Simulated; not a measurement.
# W2O2F2, a composed functional: a self-consistent calculation at fixed positions

Program: an electronic-structure code (development build), plane waves with its own PAW datasets. The cell is a known structure type with other elements put in, at an estimated volume. It was generated, and needn't be a real material.

## Input

Lengths are in Å, energies in eV and positions fractional. Keys for the starting density, mixing and convergence are left out.

```yaml
crystal:
  lattice:
    - [3.34658958, 0.0, 0.0]
    - [0.0, 3.34658958, 0.0]
    - [0.0, 0.0, 5.55740997]
  atoms:
    - { symbol: W, position: [0.0, 0.5, 0.208] }
    - { symbol: W, position: [0.5, 0.0, 0.792] }
    - { symbol: O, position: [0.0, 0.0, 0.0] }
    - { symbol: O, position: [0.5, 0.5, 0.0] }
    - { symbol: F, position: [0.0, 0.5, 0.65] }
    - { symbol: F, position: [0.5, 0.0, 0.35] }
kpoints:
  mp_grid: { grid: [5, 5, 3], shift: [0.0, 0.0, 0.0] }
magnetization:
  spin_polarized: false
scf:
  occupations: { method: fermi_dirac }
  lower_state_search: "off"
hamiltonian:
  pseudopotentials: { kind: paw }
  xc: { exchange: slater, correlation: lda }
basis:
  ecutwfc: 420
```

## Result

- Free energy: -22951.4885 eV per cell, -3825.2481 eV per atom (its zero depends on the PAW datasets)
- Energy extrapolated to zero smearing: -22951.3929 eV per cell
- Valence electrons: 54
- k-points at the start of the run: 12
- Spin: not polarised

Electrons near each atom are the smooth valence density's integral over a sphere (radii in Å: W 1.40, O 0.95, F 0.96). The spheres may overlap, only waves up to 11 Å⁻¹ are summed, and the values aren't ionic charges.

| Atom | Electrons |
|---|---|
| W 1 | 12.69 |
| W 2 | 12.69 |
| O 3 | 5.88 |
| O 4 | 5.88 |
| F 5 | 6.65 |
| F 6 | 6.65 |

Long-wave Fourier components of the smooth valence density, as its integral over the cell times exp(-iG·r), in electrons:

| h k l | d, Å | Re | Im |
|---|---|---|---|
| 0 0 1 | 5.557 | 9.26 | 0.00 |
| 0 1 1 | 2.867 | 0.00 | 4.86 |
| 0 1 -1 | 2.867 | 0.00 | -4.86 |
| 1 0 1 | 2.867 | 0.00 | -4.86 |
| 1 0 -1 | 2.867 | 0.00 | 4.86 |
| 0 0 2 | 2.779 | -6.30 | 0.00 |
| 1 1 0 | 2.366 | -12.7 | 0.00 |
| 1 -1 0 | 2.366 | -12.7 | 0.00 |
| 1 1 1 | 2.177 | 9.24 | 0.00 |
| 1 1 -1 | 2.177 | 9.24 | 0.00 |
| 1 -1 1 | 2.177 | 9.24 | 0.00 |
| 1 -1 -1 | 2.177 | 9.24 | 0.00 |
| 0 1 2 | 2.138 | 0.00 | 12.7 |
| 0 1 -2 | 2.138 | 0.00 | -12.7 |

This state isn't known to be the ground state.
